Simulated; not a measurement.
# CaAl2Ge2, a composed functional: a self-consistent calculation at fixed positions

Program: an electronic-structure code (development build), plane waves with its own PAW datasets. The cell is strained, with displaced atoms. It was generated, and needn't be a real material.

## Input

Lengths are in Å, energies in eV and positions fractional. Keys for the starting density, mixing and convergence are left out.

```yaml
crystal:
  lattice:
    - [4.201635, -0.001296, -0.000571]
    - [-2.10194, 3.638094, -0.003364]
    - [-0.000982, -0.007242, 7.224946]
  atoms:
    - { symbol: Ca, position: [0.037077, 0.02732, 0.02203] }
    - { symbol: Al, position: [0.295771, 0.621382, 0.641979] }
    - { symbol: Al, position: [0.774353, 0.329755, 0.376367] }
    - { symbol: Ge, position: [0.382379, 0.604347, 0.285662] }
    - { symbol: Ge, position: [0.657913, 0.384827, 0.702276] }
kpoints:
  mp_grid: { grid: [3, 3, 2], shift: [0, 0, 0] }
magnetization:
  spin_polarized: false
scf:
  occupations: { method: fermi_dirac, width: 0.0328 }
hamiltonian:
  pseudopotentials: { kind: paw }
  xc: { exchange: pbesol, correlation: pbesol, exx: { coeff: 0.271 } }
basis:
  ecutwfc: 420
```

## Result

The hybrid ran on the mesh above. Its free energy and density were then corrected to a 5×5×3 mesh, by adding the change that a PBEsol run showed between the two meshes.

- Free energy: -11395.8172 eV per cell, -2279.1634 eV per atom (its zero depends on the PAW datasets)
- Valence electrons: 44
- k-points at the start of the run: 10
- Spin: not polarised

Electrons near each atom are the smooth valence density's integral over a sphere (radii in Å: Ca 1.40, Al 1.40, Ge 1.40). The spheres may overlap, only waves up to 11 Å⁻¹ are summed, and the values aren't ionic charges.

| Atom | Electrons |
|---|---|
| Ca 1 | 8.35 |
| Al 2 | 2.26 |
| Al 3 | 2.27 |
| Ge 4 | 13.27 |
| Ge 5 | 13.33 |

Long-wave Fourier components of the smooth valence density, as its integral over the cell times exp(-iG·r), in electrons:

| h k l | d, Å | Re | Im |
|---|---|---|---|
| 0 0 1 | 7.225 | -1.15 | -1.29 |
| 1 -1 0 | 3.639 | 5.42 | 0.04 |
| 0 1 0 | 3.637 | -11.4 | -1.85 |
| 1 0 0 | 3.637 | -7.76 | 0.31 |
| 0 0 2 | 3.612 | -12.6 | -3.17 |
| 0 1 -1 | 3.252 | -1.23 | 0.10 |
| 1 -1 1 | 3.251 | 25.3 | -3.57 |
| 1 0 -1 | 3.251 | 23.2 | -3.42 |
| 1 -1 -1 | 3.249 | -12.3 | 3.99 |
| 1 0 1 | 3.247 | -5.06 | -1.42 |
| 0 1 1 | 3.246 | 21.9 | -0.62 |
| 0 1 -2 | 2.566 | 21.9 | -0.30 |
| 1 -1 2 | 2.565 | -4.29 | -1.01 |
| 1 0 -2 | 2.565 | 8.24 | -0.49 |

This state isn't known to be the ground state.
